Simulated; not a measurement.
# Pb4F2O2Cl2, PBE: a self-consistent calculation at fixed positions

Program: an electronic-structure code (development build), plane waves with its own PAW datasets. The cell is a crystal's, with a point defect. It was generated, and needn't be a real material.

## Input

Lengths are in Å, energies in eV and positions fractional. Keys for the starting density, mixing and convergence are left out.

```yaml
crystal:
  lattice:
    - [-5.796778, -0.088121, -0.128995]
    - [-0.088121, -5.842031, 0.080802]
    - [0.185457, 2.832446, 6.447802]
  atoms:
    - { symbol: Pb, position: [0.780134, 0.890971, 0.291851] }
    - { symbol: Pb, position: [0.219416, 0.39763, 0.280669] }
    - { symbol: Pb, position: [0.772621, 0.597733, 0.69938] }
    - { symbol: Pb, position: [0.200518, 0.103138, 0.701218] }
    - { symbol: F, position: [0.993542, 0.221597, 0.503131] }
    - { symbol: O, position: [0.99968, 0.759565, 0.505399] }
    - { symbol: O, position: [0.509695, 0.227804, 0.492601] }
    - { symbol: F, position: [0.499328, 0.751544, 0.501153] }
    - { symbol: Cl, position: [0.780893, 0.250023, 0.000248] }
    - { symbol: Cl, position: [0.228677, 0.765757, 0.011069] }
kpoints:
  mp_grid: { grid: [3, 4, 3], shift: [0.5, 0.0, 0.0] }
magnetization:
  spin_polarized: false
scf:
  occupations: { method: fermi_dirac }
  lower_state_search: "off"
hamiltonian:
  pseudopotentials: { kind: paw }
  xc: pbe
basis:
  ecutwfc: 420
```

## Result

- Free energy: -52539.6100 eV per cell, -5253.9610 eV per atom (its zero depends on the PAW datasets)
- Energy extrapolated to zero smearing: -52539.6099 eV per cell
- Valence electrons: 96
- k-points at the start of the run: 19
- Spin: not polarised

Electrons near each atom are the smooth valence density's integral over a sphere (radii in Å: Pb 1.40, F 0.96, O 0.95, Cl 1.28). The spheres may overlap, only waves up to 11 Å⁻¹ are summed, and the values aren't ionic charges.

| Atom | Electrons |
|---|---|
| Pb 1 | 11.87 |
| Pb 2 | 11.75 |
| Pb 3 | 11.79 |
| Pb 4 | 11.93 |
| F 5 | 6.77 |
| O 6 | 5.63 |
| O 7 | 5.48 |
| F 8 | 6.66 |
| Cl 9 | 6.17 |
| Cl 10 | 6.16 |

Long-wave Fourier components of the smooth valence density, as its integral over the cell times exp(-iG·r), in electrons:

| h k l | d, Å | Re | Im |
|---|---|---|---|
| 0 0 1 | 6.481 | -25.1 | -0.83 |
| 1 0 0 | 5.790 | 11.1 | 0.98 |
| 0 1 0 | 5.381 | 2.45 | 0.20 |
| 0 1 -1 | 5.267 | -2.75 | -0.87 |
| 1 0 -1 | 4.417 | 0.47 | -2.52 |
| 1 0 1 | 4.226 | -1.00 | -0.46 |
| 1 1 -1 | 3.989 | -15.6 | 0.50 |
| 1 1 0 | 3.962 | -10.3 | -3.46 |
| 1 -1 0 | 3.922 | 13.8 | 2.26 |
| 1 -1 1 | 3.810 | 11.0 | -0.13 |
| 0 1 1 | 3.522 | -1.46 | -0.48 |
| 0 1 -2 | 3.427 | 2.62 | -0.42 |
| 0 0 2 | 3.241 | 1.19 | -3.08 |
| 1 -1 -1 | 3.033 | -33.6 | -1.92 |

This state isn't known to be the ground state.
